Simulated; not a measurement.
# Yb4Ge4Mn4, a composed functional: a self-consistent calculation at fixed positions

Program: an electronic-structure code (development build), plane waves with its own PAW datasets. The cell is strained, with displaced atoms. It was generated, and needn't be a real material.

## Input

Lengths are in Å, energies in eV and positions fractional. Keys for the starting density, mixing and convergence are left out.

```yaml
crystal:
  lattice:
    - [7.261702, 0.03956, -0.016946]
    - [0.02339, 4.310908, 0.005637]
    - [-0.018691, 0.010516, 7.970108]
  atoms:
    - { symbol: Yb, position: [0.980579, 0.262557, 0.684399] }
    - { symbol: Yb, position: [0.478005, 0.698079, 0.147406] }
    - { symbol: Yb, position: [0.500063, 0.172904, 0.863253] }
    - { symbol: Yb, position: [0.975391, 0.770866, 0.300759] }
    - { symbol: Ge, position: [0.256292, 0.27647, 0.421264] }
    - { symbol: Ge, position: [0.243549, 0.646875, 0.916128] }
    - { symbol: Ge, position: [0.775327, 0.223155, 0.165625] }
    - { symbol: Ge, position: [0.717955, 0.744584, 0.601506] }
    - { symbol: Mn, position: [0.144528, 0.243309, 0.033477] }
    - { symbol: Mn, position: [0.364934, 0.77192, 0.541668] }
    - { symbol: Mn, position: [0.624784, 0.241754, 0.448794] }
    - { symbol: Mn, position: [0.888822, 0.790273, 0.88465] }
kpoints:
  mp_grid: { grid: [3, 4, 3], shift: [0.5, 0.5, 0.0] }
magnetization:
  spin_polarized: false
scf:
  occupations: { method: gaussian, width: 0.1158 }
  lower_state_search: "off"
hamiltonian:
  pseudopotentials: { kind: paw }
  xc:
    exchange: { pbe: { weight: 1.0, kappa: 1.218, mu: 0.152 } }
    correlation: pbe
basis:
  ecutwfc: 420
```

## Result

- Free energy: -87387.9872 eV per cell, -7282.3323 eV per atom (its zero depends on the PAW datasets)
- Energy extrapolated to zero smearing: -87387.8842 eV per cell
- Valence electrons: 212
- k-points at the start of the run: 18
- Spin: not polarised

Electrons near each atom are the smooth valence density's integral over a sphere (radii in Å: Yb 1.40, Ge 1.40, Mn 1.40). The spheres may overlap, only waves up to 11 Å⁻¹ are summed, and the values aren't ionic charges.

| Atom | Electrons |
|---|---|
| Yb 1 | 22.11 |
| Yb 2 | 22.15 |
| Yb 3 | 22.08 |
| Yb 4 | 22.07 |
| Ge 5 | 12.99 |
| Ge 6 | 13.44 |
| Ge 7 | 12.98 |
| Ge 8 | 13.06 |
| Mn 9 | 14.53 |
| Mn 10 | 14.28 |
| Mn 11 | 14.35 |
| Mn 12 | 14.27 |

Long-wave Fourier components of the smooth valence density, as its integral over the cell times exp(-iG·r), in electrons:

| h k l | d, Å | Re | Im |
|---|---|---|---|
| 0 0 1 | 7.970 | 5.34 | 0.78 |
| 1 0 0 | 7.261 | -0.56 | 0.02 |
| 1 0 -1 | 5.380 | -3.83 | -13.5 |
| 1 0 1 | 5.355 | -4.30 | -7.02 |
| 0 1 0 | 4.311 | 2.50 | -1.44 |
| 0 0 2 | 3.985 | 5.94 | 4.82 |
| 0 1 1 | 3.796 | 18.2 | 6.62 |
| 0 1 -1 | 3.787 | -19.2 | -4.33 |
| 1 1 0 | 3.725 | -0.43 | 9.36 |
| 1 -1 0 | 3.689 | -0.70 | 13.7 |
| 2 0 0 | 3.631 | 26.9 | 14.2 |
| 1 0 -2 | 3.500 | -40.2 | -26.6 |
| 1 0 2 | 3.487 | -11.1 | -22.3 |
| 1 1 -1 | 3.374 | -1.99 | 28.2 |

This state isn't known to be the ground state.
